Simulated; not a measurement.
# Na2O2H, BLYP: a self-consistent calculation at fixed positions

Program: an electronic-structure code (development build), plane waves with its own PAW datasets. The cell is a known structure type with other elements put in, then strained and with its atoms displaced. It was generated, and needn't be a real material.

## Input

Lengths are in Å, energies in eV and positions fractional. Keys for the starting density, mixing and convergence are left out.

```yaml
crystal:
  lattice:
    - [0.039566, 3.116196, 0.007677]
    - [2.962996, 0.039566, 0.001474]
    - [1.49841, 1.56293, -5.995201]
  atoms:
    - { symbol: Na, position: [0.372445, 0.280032, 0.337541] }
    - { symbol: Na, position: [0.652137, 0.678297, 0.638354] }
    - { symbol: O, position: [0.137938, 0.143393, 0.723791] }
    - { symbol: O, position: [0.891532, 0.96284, 0.27352] }
    - { symbol: H, position: [0.009651, 0.990224, 0.9993] }
kpoints:
  mp_grid: { grid: [6, 6, 3], shift: [0.5, 0.0, 0.5] }
magnetization:
  spin_polarized: false
scf:
  occupations: { method: fermi_dirac, width: 0.0114 }
  lower_state_search: "off"
hamiltonian:
  pseudopotentials: { kind: paw }
  xc: blyp
basis:
  ecutwfc: 420
```

## Result

- Free energy: -4130.4930 eV per cell, -826.0986 eV per atom (its zero depends on the PAW datasets)
- Energy extrapolated to zero smearing: -4130.4914 eV per cell
- Valence electrons: 31
- k-points at the start of the run: 54
- Spin: not polarised

Electrons near each atom are the smooth valence density's integral over a sphere (radii in Å: Na 1.40, O 0.95, H 0.66). The spheres may overlap, only waves up to 11 Å⁻¹ are summed, and the values aren't ionic charges.

| Atom | Electrons |
|---|---|
| Na 1 | 9.17 |
| Na 2 | 8.78 |
| O 3 | 5.49 |
| O 4 | 5.55 |
| H 5 | 0.41 |

Long-wave Fourier components of the smooth valence density, as its integral over the cell times exp(-iG·r), in electrons:

| h k l | d, Å | Re | Im |
|---|---|---|---|
| 0 0 1 | 6.000 | -10.4 | -0.74 |
| 1 0 0 | 3.019 | -1.57 | 0.05 |
| 1 0 1 | 3.012 | 2.37 | -0.49 |
| 0 0 2 | 3.000 | -12.3 | -0.77 |
| 0 1 0 | 2.877 | 3.41 | -2.93 |
| 0 1 1 | 2.875 | -3.72 | -2.70 |
| 1 0 -1 | 2.464 | 6.32 | -1.25 |
| 1 0 2 | 2.452 | 4.89 | 1.33 |
| 0 1 -1 | 2.381 | 7.14 | 2.30 |
| 0 1 2 | 2.380 | 5.04 | 5.58 |
| 1 1 1 | 2.175 | 17.1 | -1.07 |
| 1 -1 0 | 2.119 | 16.5 | -0.64 |
| 1 1 0 | 2.048 | -4.23 | -0.87 |
| 1 1 2 | 2.042 | -9.44 | -0.15 |

This state isn't known to be the ground state.
